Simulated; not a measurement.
# Co5La, PBE: a self-consistent calculation at fixed positions

Program: an electronic-structure code (development build), plane waves with its own PAW datasets. The cell is a known structure type with other elements put in, at an estimated volume. It was generated, and needn't be a real material.

## Input

Lengths are in Å, energies in eV and positions fractional. Keys for the starting density, mixing and convergence are left out.

```yaml
crystal:
  lattice:
    - [5.044854, 0.0, 0.0]
    - [-2.522427, 4.368976, 0.0]
    - [0.0, 0.0, 4.133686]
  atoms:
    - { symbol: Co, position: [0.3333, 0.6667, 0.0] }
    - { symbol: Co, position: [0.6666, 0.3333, 0.0] }
    - { symbol: La, position: [0.0, 0.0, 0.0] }
    - { symbol: Co, position: [0.5, 0.0, 0.5] }
    - { symbol: Co, position: [0.5, 0.5, 0.5] }
    - { symbol: Co, position: [0.0, 0.5, 0.5] }
kpoints:
  mp_grid: { grid: [4, 4, 4], shift: [0.0, 0.0, 0.5] }
magnetization:
  spin_polarized: false
scf:
  occupations: { method: fermi_dirac }
  lower_state_search: "off"
hamiltonian:
  pseudopotentials: { kind: paw }
  xc: pbe
basis:
  ecutwfc: 420
```

## Result

- Free energy: -31880.0774 eV per cell, -5313.3462 eV per atom (its zero depends on the PAW datasets)
- Energy extrapolated to zero smearing: -31879.8114 eV per cell
- Valence electrons: 96
- k-points at the start of the run: 14
- Spin: not polarised

Electrons near each atom are the smooth valence density's integral over a sphere (radii in Å: Co 1.39, La 1.40). The spheres may overlap, only waves up to 11 Å⁻¹ are summed, and the values aren't ionic charges.

| Atom | Electrons |
|---|---|
| Co 1 | 16.74 |
| Co 2 | 16.74 |
| La 3 | 8.40 |
| Co 4 | 16.77 |
| Co 5 | 16.77 |
| Co 6 | 16.77 |

Long-wave Fourier components of the smooth valence density, as its integral over the cell times exp(-iG·r), in electrons:

| h k l | d, Å | Re | Im |
|---|---|---|---|
| 0 1 0 | 4.369 | -22.6 | 0.00 |
| 1 0 0 | 4.369 | -22.6 | 0.00 |
| 1 -1 0 | 4.369 | -22.6 | 0.00 |
| 0 0 1 | 4.134 | -8.08 | 0.00 |
| 0 1 1 | 3.003 | 4.01 | 0.00 |
| 0 1 -1 | 3.003 | 4.01 | 0.00 |
| 1 0 1 | 3.003 | 4.01 | 0.00 |
| 1 0 -1 | 3.003 | 4.01 | 0.00 |
| 1 -1 1 | 3.003 | 4.01 | 0.00 |
| 1 -1 -1 | 3.003 | 4.01 | 0.00 |
| 1 1 0 | 2.522 | 14.1 | 0.01 |
| 1 -2 0 | 2.522 | 14.1 | 0.01 |
| 2 -1 0 | 2.522 | 14.1 | 0.01 |
| 0 2 0 | 2.184 | 22.4 | 0.00 |

This state isn't known to be the ground state.
